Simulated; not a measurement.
# CaAuBi, PBE: a self-consistent calculation at fixed positions

Program: an electronic-structure code (development build), plane waves with its own PAW datasets. The cell matches entry 1510599 of the Crystallography Open Database, at 1.029 times its volume per atom.

## Input

Lengths are in Å, energies in eV and positions fractional. Keys for the starting density, mixing and convergence are left out.

```yaml
crystal:
  lattice:
    - [0.0, 3.458393, 3.458393]
    - [3.458393, 0.0, 3.458393]
    - [3.458393, 3.458393, 0.0]
  atoms:
    - { symbol: Ca, position: [0.0, 0.0, 0.0] }
    - { symbol: Au, position: [0.25, 0.25, 0.25] }
    - { symbol: Bi, position: [0.5, 0.5, 0.5] }
kpoints:
  mp_grid: { grid: [5, 5, 5], shift: [0.0, 0.0, 0.0] }
magnetization:
  spin_polarized: false
scf:
  occupations: { method: gaussian, width: 0.2389 }
  lower_state_search: "off"
hamiltonian:
  pseudopotentials: { kind: paw }
  xc: pbe
basis:
  ecutwfc: 420
```

## Result

- Free energy: -27364.9027 eV per cell, -9121.6342 eV per atom (its zero depends on the PAW datasets)
- Energy extrapolated to zero smearing: -27364.8902 eV per cell
- Valence electrons: 44
- k-points at the start of the run: 10
- Spin: not polarised

Electrons near each atom are the smooth valence density's integral over a sphere (radii in Å: Ca 1.40, Au 1.40, Bi 1.40). The spheres may overlap, only waves up to 11 Å⁻¹ are summed, and the values aren't ionic charges.

| Atom | Electrons |
|---|---|
| Ca 1 | 8.47 |
| Au 2 | 17.89 |
| Bi 3 | 12.88 |

Long-wave Fourier components of the smooth valence density, as the integral over the cell of the density times exp(-iG·r), in electrons:

| h k l | d, Å | Re | Im |
|---|---|---|---|
| 0 0 1 | 3.993 | -3.33 | -14.4 |
| 0 1 0 | 3.993 | -3.33 | -14.4 |
| 1 0 0 | 3.993 | -3.33 | -14.4 |
| 1 1 1 | 3.993 | -3.33 | 14.4 |
| 0 1 1 | 3.458 | 2.21 | 0.00 |
| 1 0 1 | 3.458 | 2.21 | 0.00 |
| 1 1 0 | 3.458 | 2.21 | 0.00 |
| 0 1 -1 | 2.446 | 20.1 | 0.00 |
| 1 0 -1 | 2.446 | 20.1 | 0.00 |
| 1 1 2 | 2.446 | 20.1 | 0.00 |
| 1 -1 0 | 2.446 | 20.1 | 0.00 |
| 1 2 1 | 2.446 | 20.1 | 0.00 |
| 2 1 1 | 2.446 | 20.1 | 0.00 |
| 0 1 2 | 2.086 | -0.87 | 7.45 |

This state isn't known to be the ground state.
